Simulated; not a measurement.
# Mo6NaS7, a composed functional: a self-consistent calculation at fixed positions

Program: an electronic-structure code (development build), plane waves with its own PAW datasets. The cell is a crystal's, with a point defect. It was generated, and needn't be a real material.

## Input

Lengths are in Å, energies in eV and positions fractional. Keys for the starting density, mixing and convergence are left out.

```yaml
crystal:
  lattice:
    - [4.662552, 2.289149, 3.814516]
    - [-4.650993, 2.413188, 3.712587]
    - [0.1132, -5.036842, 4.000229]
  atoms:
    - { symbol: Mo, position: [0.402657, 0.552688, 0.227523] }
    - { symbol: Mo, position: [0.241506, 0.402825, 0.553753] }
    - { symbol: Mo, position: [0.55352, 0.219068, 0.414967] }
    - { symbol: Mo, position: [0.592512, 0.427257, 0.767463] }
    - { symbol: Mo, position: [0.761404, 0.584585, 0.441674] }
    - { symbol: Mo, position: [0.442321, 0.763713, 0.587938] }
    - { symbol: Na, position: [0.989309, 0.006479, 0.000474] }
    - { symbol: S, position: [0.759226, 0.380014, 0.115557] }
    - { symbol: S, position: [0.126169, 0.749363, 0.382723] }
    - { symbol: S, position: [0.252295, 0.611414, 0.873801] }
    - { symbol: S, position: [0.882233, 0.250527, 0.627027] }
    - { symbol: S, position: [0.621315, 0.877799, 0.233567] }
    - { symbol: S, position: [0.224464, 0.224549, 0.229194] }
    - { symbol: S, position: [0.765593, 0.771199, 0.775633] }
kpoints:
  mp_grid: { grid: [3, 3, 3], shift: [0.5, 0.0, 0.0] }
magnetization:
  spin_polarized: false
scf:
  occupations: { method: fermi_dirac }
  lower_state_search: "off"
hamiltonian:
  pseudopotentials: { kind: paw }
  xc: { exchange: pbe, correlation: lda }
basis:
  ecutwfc: 420
```

## Result

- Free energy: -37951.3106 eV per cell, -2710.8079 eV per atom (its zero depends on the PAW datasets)
- Energy extrapolated to zero smearing: -37951.1844 eV per cell
- Valence electrons: 135
- k-points at the start of the run: 14
- Spin: not polarised

Electrons near each atom are the smooth valence density's integral over a sphere (radii in Å: Mo 1.40, Na 1.40, S 1.32). The spheres may overlap, only waves up to 11 Å⁻¹ are summed, and the values aren't ionic charges.

| Atom | Electrons |
|---|---|
| Mo 1 | 13.10 |
| Mo 2 | 13.11 |
| Mo 3 | 12.94 |
| Mo 4 | 13.01 |
| Mo 5 | 13.05 |
| Mo 6 | 13.07 |
| Na 7 | 8.32 |
| S 8 | 5.51 |
| S 9 | 5.53 |
| S 10 | 5.62 |
| S 11 | 5.56 |
| S 12 | 5.56 |
| S 13 | 5.53 |
| S 14 | 5.46 |

Long-wave Fourier components of the smooth valence density, as its integral over the cell times exp(-iG·r), in electrons:

| h k l | d, Å | Re | Im |
|---|---|---|---|
| 0 1 0 | 6.404 | -33.6 | 0.98 |
| 1 0 0 | 6.401 | -28.0 | 3.28 |
| 0 0 1 | 6.388 | -30.2 | -4.71 |
| 1 0 1 | 4.781 | 12.6 | 3.98 |
| 0 1 1 | 4.659 | 13.1 | -2.85 |
| 1 -1 0 | 4.655 | 16.5 | 5.20 |
| 1 1 0 | 4.409 | 18.9 | 1.18 |
| 0 1 -1 | 4.397 | 17.5 | 3.52 |
| 1 0 -1 | 4.301 | 21.0 | -0.85 |
| 1 1 1 | 3.836 | 20.8 | 4.85 |
| 1 -1 1 | 3.826 | 5.80 | 1.57 |
| 1 -1 -1 | 3.701 | 10.5 | 1.71 |
| 1 1 -1 | 3.452 | 8.45 | -4.19 |
| 0 2 0 | 3.202 | -1.22 | 2.67 |

This state isn't known to be the ground state.
